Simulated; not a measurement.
# MgAl11P12, r2SCAN: a self-consistent calculation at fixed positions

Program: an electronic-structure code (development build), plane waves with its own PAW datasets. The cell is a crystal's, with a point defect. It was generated, and needn't be a real material.

## Input

Lengths are in Å, energies in eV and positions fractional. Keys for the starting density, mixing and convergence are left out.

```yaml
crystal:
  lattice:
    - [0.0, 5.49995074, 5.49995074]
    - [5.49995074, 0.0, 5.49995074]
    - [8.24992611, 8.24992611, 0.0]
  atoms:
    - { symbol: Mg, position: [0.0, 0.0, 0.0] }
    - { symbol: Al, position: [0.0, 0.0, 0.333333333] }
    - { symbol: Al, position: [0.0, 0.0, 0.666666667] }
    - { symbol: Al, position: [0.0, 0.5, 0.0] }
    - { symbol: Al, position: [0.0, 0.5, 0.333333333] }
    - { symbol: Al, position: [0.0, 0.5, 0.666666667] }
    - { symbol: Al, position: [0.5, 0.0, 0.0] }
    - { symbol: Al, position: [0.5, 0.0, 0.333333333] }
    - { symbol: Al, position: [0.5, 0.0, 0.666666667] }
    - { symbol: Al, position: [0.5, 0.5, 0.0] }
    - { symbol: Al, position: [0.5, 0.5, 0.333333333] }
    - { symbol: Al, position: [0.5, 0.5, 0.666666667] }
    - { symbol: P, position: [0.124410982, 0.124410982, 0.082940654], spin: 0.25 }
    - { symbol: P, position: [0.125, 0.125, 0.416666667] }
    - { symbol: P, position: [0.124410982, 0.124410982, 0.751178037], spin: 0.25 }
    - { symbol: P, position: [0.124410982, 0.626767055, 0.082940654], spin: 0.25 }
    - { symbol: P, position: [0.125, 0.625, 0.416666667] }
    - { symbol: P, position: [0.125, 0.625, 0.75] }
    - { symbol: P, position: [0.626767055, 0.124410982, 0.082940654], spin: 0.25 }
    - { symbol: P, position: [0.625, 0.125, 0.416666667] }
    - { symbol: P, position: [0.625, 0.125, 0.75] }
    - { symbol: P, position: [0.625, 0.625, 0.083333333] }
    - { symbol: P, position: [0.625, 0.625, 0.416666667] }
    - { symbol: P, position: [0.625, 0.625, 0.75] }
kpoints:
  mp_grid: { grid: [3, 3, 2], shift: [0.5, 0.5, 0.5] }
magnetization:
  spin_polarized: true
scf:
  occupations: { method: gaussian, width: 0.0774 }
hamiltonian:
  pseudopotentials: { kind: paw }
  xc: r2scan
basis:
  ecutwfc: 500
```

## Result

- Free energy: -16996.9719 eV per cell, -708.2072 eV per atom (its zero depends on the PAW datasets)
- Energy extrapolated to zero smearing: -16996.9599 eV per cell
- Valence electrons: 103
- k-points at the start of the run: 6
- Spin: collinear, with every site's spin moment under 0.01 μB

Electrons near each atom are the smooth valence density's integral over a sphere (radii in Å: Mg 1.40, Al 1.40, P 1.39). The spheres may overlap, only waves up to 11 Å⁻¹ are summed, and the values aren't ionic charges.

| Atom | Electrons |
|---|---|
| Mg 1 | 9.42 |
| Al 2 | 2.26 |
| Al 3 | 2.26 |
| Al 4 | 2.25 |
| Al 5 | 2.26 |
| Al 6 | 2.26 |
| Al 7 | 2.25 |
| Al 8 | 2.26 |
| Al 9 | 2.26 |
| Al 10 | 2.25 |
| Al 11 | 2.26 |
| Al 12 | 2.26 |
| P 13 | 4.73 |
| P 14 | 4.75 |
| P 15 | 4.73 |
| P 16 | 4.72 |
| P 17 | 4.76 |
| P 18 | 4.76 |
| P 19 | 4.72 |
| P 20 | 4.76 |
| P 21 | 4.76 |
| P 22 | 4.75 |
| P 23 | 4.76 |
| P 24 | 4.76 |

Long-wave Fourier components of the smooth valence density, as its integral over the cell times exp(-iG·r), in electrons:

| h k l | d, Å | Re | Im |
|---|---|---|---|
| 0 0 1 | 9.526 | 7.09 | 0.02 |
| 1 1 1 | 6.736 | 7.08 | -0.02 |
| 1 0 0 | 6.351 | 7.10 | -0.01 |
| 0 1 0 | 6.351 | 7.10 | -0.01 |
| 0 1 1 | 6.351 | 7.08 | 0.00 |
| 1 0 1 | 6.351 | 7.08 | 0.00 |
| 1 1 0 | 5.500 | 7.04 | -0.02 |
| 1 1 2 | 5.500 | 7.03 | 0.01 |
| 0 0 2 | 4.763 | 6.97 | -0.04 |
| 0 1 2 | 4.621 | 6.96 | -0.01 |
| 1 0 -1 | 4.621 | 6.98 | -0.01 |
| 0 1 -1 | 4.621 | 6.98 | -0.01 |
| 1 0 2 | 4.621 | 6.96 | -0.01 |
| 1 1 3 | 3.889 | 6.88 | 0.00 |

This state isn't known to be the ground state.
